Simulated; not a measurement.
# Pr2Os2CdC, r2SCAN: a self-consistent calculation at fixed positions

Program: an electronic-structure code (development build), plane waves with its own PAW datasets. The cell is a known structure type with other elements put in, at an estimated volume. It was generated, and needn't be a real material.

## Input

Lengths are in Å, energies in eV and positions fractional. Keys for the starting density, mixing and convergence are left out.

```yaml
crystal:
  lattice:
    - [-2.175513, 3.222014, 4.659781]
    - [4.351025, 0.0, 0.0]
    - [2.175513, 3.222014, -4.659781]
  atoms:
    - { symbol: Pr, position: [0.19019, 0.69019, 0.80981] }
    - { symbol: Pr, position: [0.80981, 0.30981, 0.19019] }
    - { symbol: Os, position: [0.29263, 0.0, 0.29263] }
    - { symbol: Os, position: [0.70737, 0.0, 0.70737] }
    - { symbol: Cd, position: [0.5, 0.5, 0.5] }
    - { symbol: C, position: [0.0, 0.0, 0.0] }
kpoints:
  mp_grid: { grid: [4, 5, 4], shift: [0.0, 0.0, 0.0] }
magnetization:
  spin_polarized: false
scf:
  occupations: { method: fermi_dirac }
  lower_state_search: standard
hamiltonian:
  pseudopotentials: { kind: paw }
  xc: r2scan
basis:
  ecutwfc: 500
```

## Result

- Free energy: -45210.0426 eV per cell, -7535.0071 eV per atom (its zero depends on the PAW datasets)
- Energy extrapolated to zero smearing: -45209.6987 eV per cell
- Valence electrons: 82
- k-points at the start of the run: 42 (the crystal's symmetry wasn't imposed)
- Spin: not polarised

Electrons near each atom are the smooth valence density's integral over a sphere (radii in Å: Pr 1.40, Os 1.40, Cd 1.40, C 1.06). The spheres may overlap, only waves up to 11 Å⁻¹ are summed, and the values aren't ionic charges.

| Atom | Electrons |
|---|---|
| Pr 1 | 10.33 |
| Pr 2 | 10.33 |
| Os 3 | 15.19 |
| Os 4 | 15.19 |
| Cd 5 | 19.25 |
| C 6 | 4.08 |

Long-wave Fourier components of the smooth valence density, as its integral over the cell times exp(-iG·r), in electrons:

| h k l | d, Å | Re | Im |
|---|---|---|---|
| 0 0 1 | 5.300 | -14.0 | 0.00 |
| 1 0 0 | 5.300 | -14.0 | 0.00 |
| 1 0 -1 | 4.660 | 32.4 | 0.00 |
| 1 -1 -1 | 3.942 | 4.57 | 0.00 |
| 0 1 0 | 3.942 | 4.57 | 0.00 |
| 0 1 1 | 3.606 | -1.91 | 0.00 |
| 1 -1 0 | 3.606 | -1.91 | 0.00 |
| 1 0 1 | 3.222 | 11.9 | -0.01 |
| 1 -1 -2 | 2.852 | 18.3 | 0.00 |
| 2 -1 -1 | 2.852 | 18.3 | 0.00 |
| 0 1 -1 | 2.852 | 18.3 | 0.00 |
| 1 1 0 | 2.852 | 18.3 | 0.00 |
| 1 0 -2 | 2.798 | -24.1 | -0.02 |
| 2 0 -1 | 2.798 | -24.1 | 0.02 |

This state isn't known to be the ground state.
